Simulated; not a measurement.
# La4Se2Fe4, PBE: a self-consistent calculation at fixed positions

Program: an electronic-structure code (development build), plane waves with its own PAW datasets. The cell is a known structure type with other elements put in, then strained and with its atoms displaced. It was generated, and needn't be a real material.

## Input

Lengths are in Å, energies in eV and positions fractional. Keys for the starting density, mixing and convergence are left out.

```yaml
crystal:
  lattice:
    - [3.954604, 0.007362, -0.006055]
    - [-1.970927, 3.411116, 0.003244]
    - [-0.026551, 0.001098, 17.358198]
  atoms:
    - { symbol: La, position: [0.986072, 0.021099, 0.375813] }
    - { symbol: La, position: [0.023699, 0.016346, 0.894822] }
    - { symbol: La, position: [0.012294, 0.010884, 0.103888] }
    - { symbol: La, position: [0.959497, 0.994233, 0.605517] }
    - { symbol: Se, position: [0.70128, 0.352413, 0.263922] }
    - { symbol: Se, position: [0.343385, 0.687047, 0.741202] }
    - { symbol: Fe, position: [0.624644, 0.337746, 0.496895] }
    - { symbol: Fe, position: [0.330984, 0.688875, 0.00333] }
    - { symbol: Fe, position: [0.654586, 0.326245, 0.997302] }
    - { symbol: Fe, position: [0.34226, 0.695115, 0.497299] }
kpoints:
  mp_grid: { grid: [5, 5, 1], shift: [0.0, 0.5, 0.5] }
magnetization:
  spin_polarized: false
scf:
  occupations: { method: fermi_dirac }
  lower_state_search: "off"
hamiltonian:
  pseudopotentials: { kind: paw }
  xc: pbe
basis:
  ecutwfc: 420
```

## Result

- Free energy: -53865.3557 eV per cell, -5386.5356 eV per atom (its zero depends on the PAW datasets)
- Energy extrapolated to zero smearing: -53865.1872 eV per cell
- Valence electrons: 140
- k-points at the start of the run: 13
- Spin: not polarised

Electrons near each atom are the smooth valence density's integral over a sphere (radii in Å: La 1.40, Se 1.40, Fe 1.40). The spheres may overlap, only waves up to 11 Å⁻¹ are summed, and the values aren't ionic charges.

| Atom | Electrons |
|---|---|
| La 1 | 8.27 |
| La 2 | 8.29 |
| La 3 | 8.32 |
| La 4 | 8.28 |
| Se 5 | 15.06 |
| Se 6 | 14.91 |
| Fe 7 | 16.08 |
| Fe 8 | 16.21 |
| Fe 9 | 16.21 |
| Fe 10 | 16.08 |

Long-wave Fourier components of the smooth valence density, as its integral over the cell times exp(-iG·r), in electrons:

| h k l | d, Å | Re | Im |
|---|---|---|---|
| 0 0 1 | 17.358 | -1.35 | -1.45 |
| 0 0 2 | 8.679 | 38.4 | 2.29 |
| 0 0 3 | 5.786 | 8.83 | -0.62 |
| 0 0 4 | 4.340 | 56.1 | -3.03 |
| 0 0 5 | 3.472 | -9.72 | 0.60 |
| 1 0 0 | 3.428 | -19.0 | -0.18 |
| 1 -1 0 | 3.417 | -17.7 | -1.33 |
| 0 1 0 | 3.415 | -12.9 | 1.70 |
| 1 0 -1 | 3.365 | -16.6 | 1.62 |
| 1 0 1 | 3.361 | 23.9 | -4.73 |
| 1 -1 -1 | 3.354 | 16.9 | -0.78 |
| 1 -1 1 | 3.351 | -20.4 | -0.43 |
| 0 1 1 | 3.351 | -18.6 | 1.61 |
| 0 1 -1 | 3.350 | 21.7 | -3.03 |

This state isn't known to be the ground state.
